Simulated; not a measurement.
# Na4Mg2Sb2, r2SCAN: a self-consistent calculation at fixed positions

Program: an electronic-structure code (development build), plane waves with its own PAW datasets. The cell is a known structure type with other elements put in, at an estimated volume. It was generated, and needn't be a real material.

## Input

Lengths are in Å, energies in eV and positions fractional. Keys for the starting density, mixing and convergence are left out.

```yaml
crystal:
  lattice:
    - [5.094443, 0.0, 0.0]
    - [-2.547221, 4.411917, 0.0]
    - [0.0, 0.0, 10.140035]
  atoms:
    - { symbol: Na, position: [0.3333, 0.6667, 0.5808] }
    - { symbol: Na, position: [0.6666, 0.3333, 0.0808] }
    - { symbol: Na, position: [0.3333, 0.6667, 0.9192] }
    - { symbol: Na, position: [0.6667, 0.3334, 0.4192] }
    - { symbol: Mg, position: [0.0, 0.0, 0.25] }
    - { symbol: Mg, position: [0.0, 0.0, 0.75] }
    - { symbol: Sb, position: [0.3333, 0.6667, 0.25] }
    - { symbol: Sb, position: [0.6666, 0.3333, 0.75] }
kpoints:
  mp_grid: { grid: [4, 4, 2], shift: [0.0, 0.0, 0.0] }
magnetization:
  spin_polarized: false
scf:
  occupations: { method: fermi_dirac, width: 0.0134 }
  lower_state_search: "off"
hamiltonian:
  pseudopotentials: { kind: paw }
  xc: r2scan
basis:
  ecutwfc: 500
```

## Result

- Free energy: -22808.2990 eV per cell, -2851.0374 eV per atom (its zero depends on the PAW datasets)
- Energy extrapolated to zero smearing: -22808.2966 eV per cell
- Valence electrons: 86
- k-points at the start of the run: 20
- Spin: not polarised

Electrons near each atom are the smooth valence density's integral over a sphere (radii in Å: Na 1.40, Mg 1.40, Sb 1.40). The spheres may overlap, only waves up to 11 Å⁻¹ are summed, and the values aren't ionic charges.

| Atom | Electrons |
|---|---|
| Na 1 | 8.23 |
| Na 2 | 8.23 |
| Na 3 | 8.23 |
| Na 4 | 8.23 |
| Mg 5 | 8.80 |
| Mg 6 | 8.80 |
| Sb 7 | 13.16 |
| Sb 8 | 13.16 |

Long-wave Fourier components of the smooth valence density, as its integral over the cell times exp(-iG·r), in electrons:

| h k l | d, Å | Re | Im |
|---|---|---|---|
| 0 0 2 | 5.070 | -25.1 | 0.00 |
| 1 0 0 | 4.412 | -10.2 | -0.01 |
| 0 1 0 | 4.412 | -10.2 | 0.00 |
| 1 -1 0 | 4.412 | -10.2 | -0.01 |
| 1 0 1 | 4.046 | -6.73 | -0.01 |
| 1 0 -1 | 4.046 | 6.73 | 0.00 |
| 0 1 1 | 4.046 | 6.74 | 0.00 |
| 0 1 -1 | 4.046 | -6.73 | 0.00 |
| 1 -1 1 | 4.046 | 6.73 | 0.00 |
| 1 -1 -1 | 4.046 | -6.73 | 0.00 |
| 1 0 2 | 3.328 | -12.3 | 0.01 |
| 1 0 -2 | 3.328 | -12.3 | 0.00 |
| 0 1 2 | 3.328 | -12.3 | 0.00 |
| 0 1 -2 | 3.328 | -12.3 | 0.00 |

This state isn't known to be the ground state.
